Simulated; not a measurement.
# Sc6Sb2Fe, PBE: a self-consistent calculation at fixed positions

Program: an electronic-structure code (development build), plane waves with its own PAW datasets. The cell is strained, with displaced atoms. It was generated, and needn't be a real material.

## Input

Lengths are in Å, energies in eV and positions fractional. Keys for the starting density, mixing and convergence are left out.

```yaml
crystal:
  lattice:
    - [3.887944, 6.753506, -0.008441]
    - [-3.857684, 6.736035, -0.018849]
    - [0.005401, -0.008176, 4.033011]
  atoms:
    - { symbol: Sc, position: [0.278299, 0.796499, 0.964457] }
    - { symbol: Sc, position: [0.715277, 0.029171, 0.993991] }
    - { symbol: Sc, position: [0.031258, 0.23295, 0.075694] }
    - { symbol: Sb, position: [0.371332, 0.316396, 0.080539] }
    - { symbol: Sb, position: [0.687657, 0.635213, 0.988377] }
    - { symbol: Sc, position: [0.610856, 0.35294, 0.475498] }
    - { symbol: Sc, position: [0.362949, 0.981436, 0.497859] }
    - { symbol: Sc, position: [0.055719, 0.548533, 0.575762] }
    - { symbol: Fe, position: [0.972582, 0.951275, 0.458915] }
kpoints:
  mp_grid: { grid: [3, 3, 5], shift: [0.0, 0.0, 0.5] }
magnetization:
  spin_polarized: false
scf:
  occupations: { method: fermi_dirac }
  lower_state_search: "off"
hamiltonian:
  pseudopotentials: { kind: paw }
  xc: pbe
basis:
  ecutwfc: 420
```

## Result

- Free energy: -30265.4597 eV per cell, -3362.8289 eV per atom (its zero depends on the PAW datasets)
- Energy extrapolated to zero smearing: -30265.2984 eV per cell
- Valence electrons: 112
- k-points at the start of the run: 23
- Spin: not polarised

Electrons near each atom are the smooth valence density's integral over a sphere (radii in Å: Sc 1.40, Sb 1.40, Fe 1.40). The spheres may overlap, only waves up to 11 Å⁻¹ are summed, and the values aren't ionic charges.

| Atom | Electrons |
|---|---|
| Sc 1 | 9.63 |
| Sc 2 | 9.71 |
| Sc 3 | 9.52 |
| Sb 4 | 13.47 |
| Sb 5 | 13.22 |
| Sc 6 | 9.57 |
| Sc 7 | 9.57 |
| Sc 8 | 9.40 |
| Fe 9 | 15.45 |

Long-wave Fourier components of the smooth valence density, as its integral over the cell times exp(-iG·r), in electrons:

| h k l | d, Å | Re | Im |
|---|---|---|---|
| 1 1 0 | 6.745 | 6.13 | 2.93 |
| 1 0 0 | 6.730 | 1.54 | -1.16 |
| 0 1 0 | 6.704 | 8.02 | -3.46 |
| 0 0 1 | 4.033 | 7.62 | -7.25 |
| 2 1 0 | 3.896 | 3.85 | 5.16 |
| 1 2 0 | 3.881 | 26.9 | 4.64 |
| 1 -1 0 | 3.873 | 11.3 | -7.84 |
| 1 1 -1 | 3.468 | -13.0 | -5.02 |
| 0 1 -1 | 3.462 | 1.83 | 1.55 |
| 1 0 1 | 3.460 | -15.4 | 3.14 |
| 1 0 -1 | 3.459 | -12.9 | 2.31 |
| 1 1 1 | 3.455 | -8.81 | -11.5 |
| 0 1 1 | 3.449 | -19.1 | -5.90 |
| 2 2 0 | 3.372 | -10.3 | 8.82 |

This state isn't known to be the ground state.
